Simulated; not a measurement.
# Ba4Sb2, PBE: a self-consistent calculation at fixed positions

Program: an electronic-structure code (development build), plane waves with its own PAW datasets. The cell is a known structure type with other elements put in, then strained and with its atoms displaced. It was generated, and needn't be a real material.

## Input

Lengths are in Å, energies in eV and positions fractional. Keys for the starting density, mixing and convergence are left out.

```yaml
crystal:
  lattice:
    - [-0.001028, 5.247359, 0.015741]
    - [5.250127, -0.001028, 0.004055]
    - [2.617688, 2.596531, -8.889211]
  atoms:
    - { symbol: Ba, position: [0.515279, 0.004071, 0.994655] }
    - { symbol: Ba, position: [0.962268, 0.494966, 0.010652] }
    - { symbol: Ba, position: [0.305264, 0.338123, 0.344963] }
    - { symbol: Ba, position: [0.674178, 0.665421, 0.660966] }
    - { symbol: Sb, position: [0.134111, 0.122057, 0.733466] }
    - { symbol: Sb, position: [0.862041, 0.857528, 0.280224] }
kpoints:
  mp_grid: { grid: [4, 4, 2], shift: [0.0, 0.0, 0.0] }
magnetization:
  spin_polarized: false
scf:
  occupations: { method: fermi_dirac }
  lower_state_search: "off"
hamiltonian:
  pseudopotentials: { kind: paw }
  xc: pbe
basis:
  ecutwfc: 420
```

## Result

- Free energy: -36772.1337 eV per cell, -6128.6890 eV per atom (its zero depends on the PAW datasets)
- Energy extrapolated to zero smearing: -36772.0731 eV per cell
- Valence electrons: 70
- k-points at the start of the run: 20
- Spin: not polarised

Electrons near each atom are the smooth valence density's integral over a sphere (radii in Å: Ba 1.40, Sb 1.40). The spheres may overlap, only waves up to 11 Å⁻¹ are summed, and the values aren't ionic charges.

| Atom | Electrons |
|---|---|
| Ba 1 | 7.43 |
| Ba 2 | 7.43 |
| Ba 3 | 7.35 |
| Ba 4 | 7.36 |
| Sb 5 | 13.17 |
| Sb 6 | 13.17 |

Long-wave Fourier components of the smooth valence density, as the integral over the cell of the density times exp(-iG·r), in electrons:

| h k l | d, Å | Re | Im |
|---|---|---|---|
| 0 0 1 | 8.899 | 3.75 | 0.06 |
| 1 0 0 | 5.041 | 10.8 | 2.00 |
| 0 1 0 | 5.038 | 9.87 | 0.77 |
| 0 1 1 | 5.034 | 9.90 | 0.79 |
| 1 0 1 | 5.025 | 8.81 | 0.66 |
| 0 0 2 | 4.449 | -15.3 | 1.71 |
| 1 0 -1 | 3.942 | -8.65 | 1.98 |
| 0 1 -1 | 3.935 | -7.93 | -2.66 |
| 0 1 2 | 3.929 | -8.75 | 0.65 |
| 1 0 2 | 3.919 | -8.40 | 2.31 |
| 1 -1 0 | 3.712 | 21.1 | -0.99 |
| 1 1 1 | 3.711 | 21.2 | 0.52 |
| 1 1 0 | 3.431 | -15.4 | -1.02 |
| 1 -1 -1 | 3.430 | -17.0 | -1.16 |

This state isn't known to be the ground state.
